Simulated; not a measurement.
# Si4Ir4, a composed functional: a self-consistent calculation at fixed positions

Program: an electronic-structure code (development build), plane waves with its own PAW datasets. The cell is a known structure type with other elements put in, at an estimated volume. It was generated, and needn't be a real material.

## Input

Lengths are in Å, energies in eV and positions fractional. Keys for the starting density, mixing and convergence are left out.

```yaml
crystal:
  lattice:
    - [4.81552, 0.0, 0.0]
    - [0.0, 4.81552, 0.0]
    - [0.0, 0.0, 4.81552]
  atoms:
    - { symbol: Si, position: [0.84, 0.84, 0.84] }
    - { symbol: Si, position: [0.66, 0.16, 0.34] }
    - { symbol: Si, position: [0.34, 0.66, 0.16] }
    - { symbol: Si, position: [0.16, 0.34, 0.66] }
    - { symbol: Ir, position: [0.14, 0.14, 0.14] }
    - { symbol: Ir, position: [0.36, 0.86, 0.64] }
    - { symbol: Ir, position: [0.64, 0.36, 0.86] }
    - { symbol: Ir, position: [0.86, 0.64, 0.36] }
kpoints:
  mp_grid: { grid: [4, 4, 4], shift: [0.5, 0.5, 0.5] }
magnetization:
  spin_polarized: false
scf:
  occupations: { method: fermi_dirac }
  lower_state_search: "off"
hamiltonian:
  pseudopotentials: { kind: paw }
  xc: { exchange: { pbe: 0.56, slater: 0.44 }, correlation: pbe }
basis:
  ecutwfc: 420
```

## Result

- Free energy: -49580.1862 eV per cell, -6197.5233 eV per atom (its zero depends on the PAW datasets)
- Energy extrapolated to zero smearing: -49580.1638 eV per cell
- Valence electrons: 84
- k-points at the start of the run: 4
- Spin: not polarised

Electrons near each atom are the smooth valence density's integral over a sphere (radii in Å: Si 1.40, Ir 1.40). The spheres may overlap, only waves up to 11 Å⁻¹ are summed, and the values aren't ionic charges.

| Atom | Electrons |
|---|---|
| Si 1 | 3.73 |
| Si 2 | 3.73 |
| Si 3 | 3.73 |
| Si 4 | 3.73 |
| Ir 5 | 16.22 |
| Ir 6 | 16.22 |
| Ir 7 | 16.22 |
| Ir 8 | 16.22 |

Long-wave Fourier components of the smooth valence density, as the integral over the cell of the density times exp(-iG·r), in electrons:

| h k l | d, Å | Re | Im |
|---|---|---|---|
| 0 1 1 | 3.405 | 0.00 | -19.4 |
| 0 1 -1 | 3.405 | 0.00 | -19.4 |
| 1 0 1 | 3.405 | 0.00 | -19.4 |
| 1 0 -1 | 3.405 | 0.00 | 19.4 |
| 1 1 0 | 3.405 | 0.00 | -19.4 |
| 1 -1 0 | 3.405 | 0.00 | -19.4 |
| 1 1 1 | 2.780 | 10.0 | 14.8 |
| 1 1 -1 | 2.780 | 10.0 | -14.8 |
| 1 -1 1 | 2.780 | 10.0 | -14.8 |
| 1 -1 -1 | 2.780 | 10.0 | 14.8 |
| 0 0 2 | 2.408 | -6.43 | 0.00 |
| 0 2 0 | 2.408 | -6.43 | 0.00 |
| 2 0 0 | 2.408 | -6.43 | 0.00 |
| 0 1 2 | 2.154 | 0.00 | -15.9 |

This state isn't known to be the ground state.
